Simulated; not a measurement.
# Se4In2Ag2, a composed functional: a self-consistent calculation at fixed positions

Program: an electronic-structure code (development build), plane waves with its own PAW datasets. The cell is a known structure type with other elements put in, at an estimated volume. It was generated, and needn't be a real material. It carries a charge of +1 e.

## Input

Lengths are in Å, energies in eV and positions fractional. Keys for the starting density, mixing and convergence are left out.

```yaml
crystal:
  lattice:
    - [0.0, 7.885084, 0.0]
    - [7.885084, 0.0, 0.0]
    - [3.942542, 3.942542, -6.127921]
  atoms:
    - { symbol: Se, position: [0.77, 0.77, 0.46] }
    - { symbol: Se, position: [0.52, 0.02, 0.96] }
    - { symbol: In, position: [0.0, 0.0, 0.0] }
    - { symbol: In, position: [0.75, 0.25, 0.5] }
    - { symbol: Ag, position: [0.54, 0.54, 0.92] }
    - { symbol: Ag, position: [0.29, 0.79, 0.42] }
    - { symbol: Se, position: [0.23, 0.23, 0.54] }
    - { symbol: Se, position: [0.98, 0.48, 0.04] }
kpoints:
  mp_grid: { grid: [3, 3, 3], shift: [0.0, 0.0, 0.5] }
magnetization:
  spin_polarized: false
scf:
  occupations: { method: fermi_dirac, width: 0.011 }
  lower_state_search: "off"
hamiltonian:
  pseudopotentials: { kind: paw }
  xc: { exchange: { pbe: 0.4, rpbe: 0.6 }, correlation: vwn5 }
total_charge: 1
basis:
  ecutwfc: 420
```

## Result

- Free energy: -48664.1137 eV per cell, -6083.0142 eV per atom (its zero depends on the PAW datasets)
- Energy extrapolated to zero smearing: -48664.1108 eV per cell
- Valence electrons: 127
- k-points at the start of the run: 6
- Spin: not polarised

Electrons near each atom are the smooth valence density's integral over a sphere (radii in Å: Se 1.40, In 1.40, Ag 1.40). The spheres may overlap, only waves up to 11 Å⁻¹ are summed, and the values aren't ionic charges.

| Atom | Electrons |
|---|---|
| Se 1 | 14.72 |
| Se 2 | 14.72 |
| In 3 | 11.10 |
| In 4 | 11.10 |
| Ag 5 | 17.66 |
| Ag 6 | 17.66 |
| Se 7 | 14.65 |
| Se 8 | 14.65 |

Long-wave Fourier components of the smooth valence density, as the integral over the cell of the density times exp(-iG·r), in electrons:

| h k l | d, Å | Re | Im |
|---|---|---|---|
| 0 1 0 | 6.631 | 2.50 | 6.08 |
| 0 1 1 | 6.631 | 2.50 | -6.08 |
| 1 0 0 | 6.631 | -6.08 | 2.50 |
| 1 0 1 | 6.631 | -6.08 | -2.50 |
| 1 1 0 | 4.124 | -4.99 | -14.6 |
| 1 1 2 | 4.124 | -4.99 | 14.6 |
| 1 -1 1 | 4.124 | -4.99 | 14.6 |
| 1 -1 -1 | 4.124 | -4.99 | -14.6 |
| 0 2 1 | 3.942 | 97.7 | 0.00 |
| 2 0 1 | 3.942 | 97.7 | 0.00 |
| 0 1 2 | 3.627 | -20.5 | 1.11 |
| 0 1 -1 | 3.627 | -20.5 | -1.11 |
| 1 0 2 | 3.627 | -1.11 | -20.5 |
| 1 0 -1 | 3.627 | -1.11 | 20.5 |

This state isn't known to be the ground state.
